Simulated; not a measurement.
# Au3Na4, a composed functional: a self-consistent calculation at fixed positions

Program: an electronic-structure code (development build), plane waves with its own PAW datasets. The cell is a crystal's, with a point defect. It was generated, and needn't be a real material.

## Input

Lengths are in Å, energies in eV and positions fractional. Keys for the starting density, mixing and convergence are left out.

```yaml
crystal:
  lattice:
    - [5.384673, 0.012518, -0.052885]
    - [0.012518, 5.563306, 0.046556]
    - [-0.052885, 0.046556, 5.447051]
  atoms:
    - { symbol: Au, position: [0.16426, 0.21971, 0.189126] }
    - { symbol: Au, position: [0.251781, 0.867362, 0.652739] }
    - { symbol: Au, position: [0.912163, 0.708501, 0.320196] }
    - { symbol: Na, position: [0.860792, 0.831126, 0.831202] }
    - { symbol: Na, position: [0.645575, 0.152728, 0.282656] }
    - { symbol: Na, position: [0.32682, 0.675492, 0.190776] }
    - { symbol: Na, position: [0.152406, 0.340294, 0.724608] }
kpoints:
  mp_grid: { grid: [4, 3, 4], shift: [0.0, 0.0, 0.5] }
magnetization:
  spin_polarized: false
scf:
  occupations: { method: fermi_dirac }
  lower_state_search: "off"
hamiltonian:
  pseudopotentials: { kind: paw }
  xc: { exchange: r2scan, correlation: pbe }
basis:
  ecutwfc: 500
```

## Result

- Free energy: -45438.9379 eV per cell, -6491.2768 eV per atom (its zero depends on the PAW datasets)
- Energy extrapolated to zero smearing: -45438.9061 eV per cell
- Valence electrons: 93
- k-points at the start of the run: 24
- Spin: not polarised

Electrons near each atom are the smooth valence density's integral over a sphere (radii in Å: Au 1.40, Na 1.40). The spheres may overlap, only waves up to 11 Å⁻¹ are summed, and the values aren't ionic charges.

| Atom | Electrons |
|---|---|
| Au 1 | 17.87 |
| Au 2 | 17.92 |
| Au 3 | 17.92 |
| Na 4 | 8.57 |
| Na 5 | 8.36 |
| Na 6 | 8.62 |
| Na 7 | 8.42 |

Long-wave Fourier components of the smooth valence density, as its integral over the cell times exp(-iG·r), in electrons:

| h k l | d, Å | Re | Im |
|---|---|---|---|
| 0 1 0 | 5.563 | 10.5 | 12.8 |
| 0 0 1 | 5.446 | -6.32 | -17.0 |
| 1 0 0 | 5.384 | 23.2 | -22.9 |
| 0 1 1 | 3.925 | -11.1 | -2.58 |
| 1 1 0 | 3.878 | -11.0 | 3.96 |
| 1 0 -1 | 3.867 | -8.80 | 2.56 |
| 1 -1 0 | 3.859 | 5.27 | -7.14 |
| 0 1 -1 | 3.859 | 5.79 | -16.2 |
| 1 0 1 | 3.792 | 6.65 | -1.47 |
| 1 -1 -1 | 3.188 | 11.2 | 14.6 |
| 1 1 -1 | 3.162 | -10.9 | -7.02 |
| 1 1 1 | 3.155 | 5.10 | 6.83 |
| 1 -1 1 | 3.111 | 10.5 | 8.88 |
| 0 2 0 | 2.781 | -32.9 | 1.53 |

This state isn't known to be the ground state.
